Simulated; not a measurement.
# Ca2H2Br2, BLYP: a self-consistent calculation at fixed positions

Program: an electronic-structure code (development build), plane waves with its own PAW datasets. The cell is strained, with displaced atoms. It was generated, and needn't be a real material.

## Input

Lengths are in Å, energies in eV and positions fractional. Keys for the starting density, mixing and convergence are left out.

```yaml
crystal:
  lattice:
    - [3.776005, -0.021183, -0.011962]
    - [-0.021183, 3.84569, -0.026603]
    - [-0.024529, -0.054551, 7.846147]
  atoms:
    - { symbol: Ca, position: [0.971306, 0.50495, 0.132255] }
    - { symbol: Ca, position: [0.495599, 0.976418, 0.840654] }
    - { symbol: H, position: [0.997972, 0.999722, 0.994248] }
    - { symbol: H, position: [0.53694, 0.501976, 0.982542] }
    - { symbol: Br, position: [0.025413, 0.473123, 0.660857] }
    - { symbol: Br, position: [0.502572, 0.997695, 0.329076] }
kpoints:
  mp_grid: { grid: [5, 5, 3], shift: [0.0, 0.5, 0.0] }
magnetization:
  spin_polarized: false
scf:
  occupations: { method: gaussian, width: 0.0169 }
  lower_state_search: "off"
hamiltonian:
  pseudopotentials: { kind: paw }
  xc: blyp
basis:
  ecutwfc: 420
```

## Result

- Free energy: -9274.6208 eV per cell, -1545.7701 eV per atom (its zero depends on the PAW datasets)
- Energy extrapolated to zero smearing: -9274.6208 eV per cell
- Valence electrons: 36
- k-points at the start of the run: 38
- Spin: not polarised

Electrons near each atom are the smooth valence density's integral over a sphere (radii in Å: Ca 1.40, H 0.66, Br 1.40). The spheres may overlap, only waves up to 11 Å⁻¹ are summed, and the values aren't ionic charges.

| Atom | Electrons |
|---|---|
| Ca 1 | 8.49 |
| Ca 2 | 8.48 |
| H 3 | 0.72 |
| H 4 | 0.73 |
| Br 5 | 6.14 |
| Br 6 | 6.12 |

Long-wave Fourier components of the smooth valence density, as its integral over the cell times exp(-iG·r), in electrons:

| h k l | d, Å | Re | Im |
|---|---|---|---|
| 0 0 1 | 7.846 | 6.50 | 0.86 |
| 0 0 2 | 3.923 | -5.76 | -0.56 |
| 0 1 0 | 3.845 | -0.01 | 0.58 |
| 1 0 0 | 3.776 | -0.13 | 0.65 |
| 0 1 -1 | 3.472 | -0.65 | -2.47 |
| 0 1 1 | 3.434 | -0.75 | 4.37 |
| 1 0 -1 | 3.411 | -0.88 | 4.73 |
| 1 0 1 | 3.394 | 2.11 | -2.43 |
| 0 1 -2 | 2.765 | -1.03 | -14.2 |
| 1 0 -2 | 2.729 | 1.38 | 14.3 |
| 0 1 2 | 2.727 | -2.86 | 13.7 |
| 1 0 2 | 2.712 | 2.64 | -13.6 |
| 1 -1 0 | 2.709 | -13.1 | 0.20 |
| 1 1 0 | 2.679 | -13.0 | -1.83 |

This state isn't known to be the ground state.
